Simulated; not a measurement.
# La2Ni2O6, a composed functional: a self-consistent calculation at fixed positions

Program: an electronic-structure code (development build), plane waves with its own PAW datasets. The cell is strained, with displaced atoms. It was generated, and needn't be a real material.

## Input

Lengths are in Å, energies in eV and positions fractional. Keys for the starting density, mixing and convergence are left out.

```yaml
crystal:
  lattice:
    - [2.746586, 1.647589, 4.616028]
    - [-2.92153, 1.75117, 4.687725]
    - [0.002232, -2.998309, 4.507911]
  atoms:
    - { symbol: La, position: [0.289443, 0.246013, 0.22718] }
    - { symbol: La, position: [0.734907, 0.751451, 0.740112] }
    - { symbol: Ni, position: [0.005518, 0.002378, 0.981479] }
    - { symbol: Ni, position: [0.517068, 0.501029, 0.489449] }
    - { symbol: O, position: [0.76205, 0.711462, 0.249528] }
    - { symbol: O, position: [0.244621, 0.775992, 0.709613] }
    - { symbol: O, position: [0.703441, 0.289165, 0.778717] }
    - { symbol: O, position: [0.218533, 0.291849, 0.755535] }
    - { symbol: O, position: [0.754081, 0.22776, 0.300103] }
    - { symbol: O, position: [0.324311, 0.708602, 0.254864] }
kpoints:
  mp_grid: { grid: [2, 2, 3], shift: [0, 0, 0] }
magnetization:
  spin_polarized: false
scf:
  occupations: { method: cold, width: 0.2849 }
hamiltonian:
  pseudopotentials: { kind: paw }
  xc:
    exchange: pbe
    correlation: pbe
    exx: [{ coeff: 0.322, omega: 0.504 }, { coeff: 0.061 }]
basis:
  ecutwfc: 420
```

## Result

The hybrid ran on the mesh above. Its free energy and density were then corrected to a 4×4×4 mesh, by adding the change that a PBE run showed between the two meshes.

- Free energy: -27592.8654 eV per cell, -2759.2865 eV per atom (its zero depends on the PAW datasets)
- Valence electrons: 94
- k-points at the start of the run: 8
- Spin: not polarised

Electrons near each atom are the smooth valence density's integral over a sphere (radii in Å: La 1.40, Ni 1.38, O 0.95). The spheres may overlap, only waves up to 11 Å⁻¹ are summed, and the values aren't ionic charges.

| Atom | Electrons |
|---|---|
| La 1 | 8.04 |
| La 2 | 8.01 |
| Ni 3 | 17.67 |
| Ni 4 | 19.40 |
| O 5 | 5.70 |
| O 6 | 5.68 |
| O 7 | 5.75 |
| O 8 | 5.65 |
| O 9 | 5.69 |
| O 10 | 5.78 |

Long-wave Fourier components of the smooth valence density, as its integral over the cell times exp(-iG·r), in electrons:

| h k l | d, Å | Re | Im |
|---|---|---|---|
| 0 1 0 | 4.718 | -3.51 | -0.17 |
| 1 1 1 | 4.597 | -2.16 | 1.95 |
| 1 0 0 | 4.524 | -4.27 | 1.70 |
| 0 0 1 | 4.362 | -1.42 | 0.86 |
| 1 1 0 | 3.988 | 28.6 | -3.08 |
| 1 0 1 | 3.915 | 28.6 | 2.41 |
| 0 1 1 | 3.905 | 27.7 | 0.34 |
| 1 2 1 | 2.896 | 25.3 | -0.99 |
| 1 -1 0 | 2.832 | 25.5 | -1.09 |
| 2 1 1 | 2.808 | 24.7 | -0.85 |
| 0 1 -1 | 2.780 | 23.5 | -4.13 |
| 1 1 2 | 2.703 | 24.3 | 6.60 |
| 1 0 -1 | 2.696 | 22.5 | -6.06 |
| 1 2 0 | 2.449 | 4.85 | 0.72 |

This state isn't known to be the ground state.
